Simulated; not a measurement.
# C4Cu2CsRb, PBEsol: a self-consistent calculation at fixed positions

Program: an electronic-structure code (development build), plane waves with its own PAW datasets. The cell is a crystal's, with a point defect. It was generated, and needn't be a real material.

## Input

Lengths are in Å, energies in eV and positions fractional. Keys for the starting density, mixing and convergence are left out.

```yaml
crystal:
  lattice:
    - [9.130282, 0.289443, -0.025836]
    - [0.144721, 4.591195, 0.055519]
    - [-0.014241, 0.061203, 4.978171]
  atoms:
    - { symbol: C, position: [0.9993, 0.993998, 0.37649] }
    - { symbol: C, position: [0.500434, 0.005116, 0.373646] }
    - { symbol: C, position: [0.000799, 0.996782, 0.618935] }
    - { symbol: C, position: [0.497113, 0.996933, 0.620098] }
    - { symbol: Cu, position: [0.997789, 0.001785, 0.99907] }
    - { symbol: Cu, position: [0.498111, 0.997709, 0.001197] }
    - { symbol: Cs, position: [0.252489, 0.497574, 0.497609] }
    - { symbol: Rb, position: [0.7488, 0.495618, 0.501222] }
kpoints:
  mp_grid: { grid: [2, 4, 4], shift: [0.5, 0.0, 0.5] }
magnetization:
  spin_polarized: false
scf:
  occupations: { method: fermi_dirac }
  lower_state_search: "off"
hamiltonian:
  pseudopotentials: { kind: paw }
  xc: pbesol
total_charge: -1
basis:
  ecutwfc: 420
```

## Result

- Free energy: -22958.5913 eV per cell, -2869.8239 eV per atom (its zero depends on the PAW datasets)
- Energy extrapolated to zero smearing: -22958.5473 eV per cell
- Valence electrons: 73
- k-points at the start of the run: 16
- Spin: not polarised

Electrons near each atom are the smooth valence density's integral over a sphere (radii in Å: C 1.06, Cu 1.40, Cs 1.40, Rb 1.40). The spheres may overlap, only waves up to 11 Å⁻¹ are summed, and the values aren't ionic charges.

| Atom | Electrons |
|---|---|
| C 1 | 4.41 |
| C 2 | 4.38 |
| C 3 | 4.40 |
| C 4 | 4.35 |
| Cu 5 | 18.89 |
| Cu 6 | 18.92 |
| Cs 7 | 6.72 |
| Rb 8 | 7.46 |

Long-wave Fourier components of the smooth valence density, as its integral over the cell times exp(-iG·r), in electrons:

| h k l | d, Å | Re | Im |
|---|---|---|---|
| 1 0 0 | 9.117 | -0.18 | 0.22 |
| 0 0 1 | 4.977 | 12.2 | -0.23 |
| 0 1 0 | 4.583 | 35.1 | -0.05 |
| 2 0 0 | 4.558 | 35.0 | 1.03 |
| 1 0 -1 | 4.381 | 0.12 | -0.96 |
| 1 0 1 | 4.356 | 0.00 | -0.47 |
| 1 1 0 | 4.203 | 0.22 | -1.05 |
| 1 -1 0 | 3.995 | 0.03 | -0.70 |
| 0 1 1 | 3.414 | 31.6 | 0.01 |
| 2 0 -1 | 3.373 | 31.5 | 0.82 |
| 2 0 1 | 3.350 | 31.3 | 0.55 |
| 2 1 0 | 3.339 | 49.2 | 1.17 |
| 0 1 -1 | 3.331 | 31.3 | 0.28 |
| 1 1 1 | 3.242 | 0.06 | 0.87 |

This state isn't known to be the ground state.
